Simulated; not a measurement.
# Ni2Cl2Li2, a composed functional: a self-consistent calculation at fixed positions

Program: an electronic-structure code (development build), plane waves with its own PAW datasets. The cell is a known structure type with other elements put in, at an estimated volume. It was generated, and needn't be a real material.

## Input

Lengths are in Å, energies in eV and positions fractional. Keys for the starting density, mixing and convergence are left out.

```yaml
crystal:
  lattice:
    - [3.797135, 0.0, 0.0]
    - [0.0, 3.314959, 0.0]
    - [0.0, 0.0, 7.945856]
  atoms:
    - { symbol: Ni, position: [0.0, 0.5, 0.1148], spin: -2.0 }
    - { symbol: Ni, position: [0.5, 0.0, 0.8852], spin: 2.0 }
    - { symbol: Cl, position: [0.0, 0.0, 0.3279] }
    - { symbol: Cl, position: [0.5, 0.5, 0.6721] }
    - { symbol: Li, position: [0.0, 0.0, 0.9542] }
    - { symbol: Li, position: [0.5, 0.5, 0.0458] }
kpoints:
  mp_grid: { grid: [5, 5, 3], shift: [0, 0, 0] }
magnetization:
  spin_polarized: true
scf:
  occupations: { method: fermi_dirac }
hamiltonian:
  pseudopotentials: { kind: paw }
  xc: { preset: r2scan0, exx: 0.343 }
basis:
  ecutwfc: 500
```

## Result

- Free energy: -14259.0716 eV per cell, -2376.5119 eV per atom (its zero depends on the PAW datasets)
- Energy extrapolated to zero smearing: -14259.0716 eV per cell
- Valence electrons: 56
- k-points at the start of the run: 18
- Spin: collinear
- Total spin moment of the cell: about 0.0 μB

Electrons near each atom are the smooth valence density's integral over a sphere (radii in Å: Ni 1.38, Cl 1.28, Li 1.40). The spheres may overlap, only waves up to 11 Å⁻¹ are summed, and the values aren't ionic charges. The spin moments are the program's own, from other spheres that don't overlap.

| Atom | Electrons | Spin moment, μB |
|---|---|---|
| Ni 1 | 17.63 | -0.81 |
| Ni 2 | 17.63 | 0.81 |
| Cl 3 | 6.22 | -0.04 |
| Cl 4 | 6.22 | 0.04 |
| Li 5 | 4.25 | -0.04 |
| Li 6 | 4.25 | 0.04 |

Long-wave Fourier components of the smooth valence density, as its integral over the cell times exp(-iG·r), in electrons:

| h k l | d, Å | Re | Im |
|---|---|---|---|
| 0 0 1 | 7.946 | 24.9 | 0.00 |
| 0 0 2 | 3.973 | 2.43 | 0.00 |
| 1 0 1 | 3.426 | 0.00 | -25.1 |
| 1 0 -1 | 3.426 | 0.00 | 25.1 |
| 0 1 1 | 3.059 | 0.00 | 12.7 |
| 0 1 -1 | 3.059 | 0.00 | -12.7 |
| 1 0 2 | 2.745 | 0.00 | -19.0 |
| 1 0 -2 | 2.745 | 0.00 | 19.0 |
| 0 0 3 | 2.649 | -6.00 | 0.00 |
| 0 1 2 | 2.545 | 0.00 | 31.0 |
| 0 1 -2 | 2.545 | 0.00 | -31.0 |
| 1 1 0 | 2.497 | -16.5 | 0.00 |
| 1 -1 0 | 2.497 | -16.5 | 0.00 |
| 1 1 1 | 2.382 | -17.1 | 0.00 |

This state isn't known to be the ground state.
